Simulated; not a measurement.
# Ge4H16, r2SCAN: a self-consistent calculation at fixed positions

Program: an electronic-structure code (development build), plane waves with its own PAW datasets. The cell is a slab in vacuum. It was generated, and needn't be a real material.

## Input

Lengths are in Å, energies in eV and positions fractional. Keys for the starting density, mixing and convergence are left out.

```yaml
crystal:
  lattice:
    - [8.288391, 0.0, 0.0]
    - [0.00087, 4.163501, 0.0]
    - [0.0, 0.0, 15.491796]
  atoms:
    - { symbol: Ge, position: [0.722309, 0.24556, 0.040283] }
    - { symbol: Ge, position: [0.461741, 0.6883, 0.242074] }
    - { symbol: Ge, position: [0.208934, 0.865861, 0.026183] }
    - { symbol: Ge, position: [0.95202, 0.319927, 0.254633] }
    - { symbol: H, position: [0.574494, 0.924818, 0.20104] }
    - { symbol: H, position: [0.345039, 0.414204, 0.427714] }
    - { symbol: H, position: [0.610354, 0.398096, 0.08284] }
    - { symbol: H, position: [0.347917, 0.893279, 0.308453] }
    - { symbol: H, position: [0.080329, 0.657755, 0.084662] }
    - { symbol: H, position: [0.852992, 0.095102, 0.311877] }
    - { symbol: H, position: [0.083815, 0.091403, 0.204727] }
    - { symbol: H, position: [0.846484, 0.631666, 0.427162] }
    - { symbol: H, position: [0.362371, 0.506132, 0.198799] }
    - { symbol: H, position: [0.097037, 0.960309, 0.413952] }
    - { symbol: H, position: [0.829141, 0.027045, 0.089368] }
    - { symbol: H, position: [0.574988, 0.484065, 0.306473] }
    - { symbol: H, position: [0.32395, 0.08727, 0.102711] }
    - { symbol: H, position: [0.060449, 0.58213, 0.318758] }
    - { symbol: H, position: [0.86323, 0.539194, 0.191018] }
    - { symbol: H, position: [0.609442, 0.035136, 0.417932] }
kpoints:
  mp_grid: { grid: [2, 4, 1], shift: [0.0, 0.0, 0.0] }
magnetization:
  spin_polarized: false
scf:
  occupations: { method: methfessel_paxton, width: 0.0509 }
  lower_state_search: "off"
hamiltonian:
  pseudopotentials: { kind: paw }
  xc: r2scan
basis:
  ecutwfc: 500
```

## Result

- Free energy: -17446.4143 eV per cell, -872.3207 eV per atom (its zero depends on the PAW datasets)
- Energy extrapolated to zero smearing: -17446.4153 eV per cell
- Valence electrons: 72
- k-points at the start of the run: 6
- Spin: not polarised

Electrons near each atom are the smooth valence density's integral over a sphere (radii in Å: Ge 1.40, H 0.66). The spheres may overlap, only waves up to 11 Å⁻¹ are summed, and the values aren't ionic charges.

| Atom | Electrons |
|---|---|
| Ge 1 | 13.24 |
| Ge 2 | 13.70 |
| Ge 3 | 12.65 |
| Ge 4 | 13.34 |
| H 5 | 0.71 |
| H 6 | 0.39 |
| H 7 | 0.88 |
| H 8 | 0.64 |
| H 9 | 0.66 |
| H 10 | 0.68 |
| H 11 | 0.64 |
| H 12 | 0.40 |
| H 13 | 0.86 |
| H 14 | 0.40 |
| H 15 | 0.73 |
| H 16 | 0.65 |
| H 17 | 0.62 |
| H 18 | 0.59 |
| H 19 | 0.69 |
| H 20 | 0.40 |

Long-wave Fourier components of the smooth valence density, as its integral over the cell times exp(-iG·r), in electrons:

| h k l | d, Å | Re | Im |
|---|---|---|---|
| 0 0 1 | 15.492 | 26.6 | -44.4 |
| 1 0 0 | 8.288 | 1.07 | 1.21 |
| 0 0 2 | 7.746 | -4.51 | -10.9 |
| 1 0 1 | 7.308 | 2.00 | 0.06 |
| 1 0 -1 | 7.308 | -1.70 | -0.28 |
| 1 0 2 | 5.659 | 3.02 | 0.94 |
| 1 0 -2 | 5.659 | 0.03 | -2.99 |
| 0 0 3 | 5.164 | 17.8 | 7.03 |
| 1 0 3 | 4.383 | 6.02 | -1.13 |
| 1 0 -3 | 4.383 | 1.91 | -0.07 |
| 0 1 0 | 4.163 | -0.87 | -2.32 |
| 2 0 0 | 4.144 | -0.48 | 2.60 |
| 0 1 1 | 4.021 | 6.63 | 5.04 |
| 0 1 -1 | 4.021 | 8.31 | -9.78 |

This state isn't known to be the ground state.
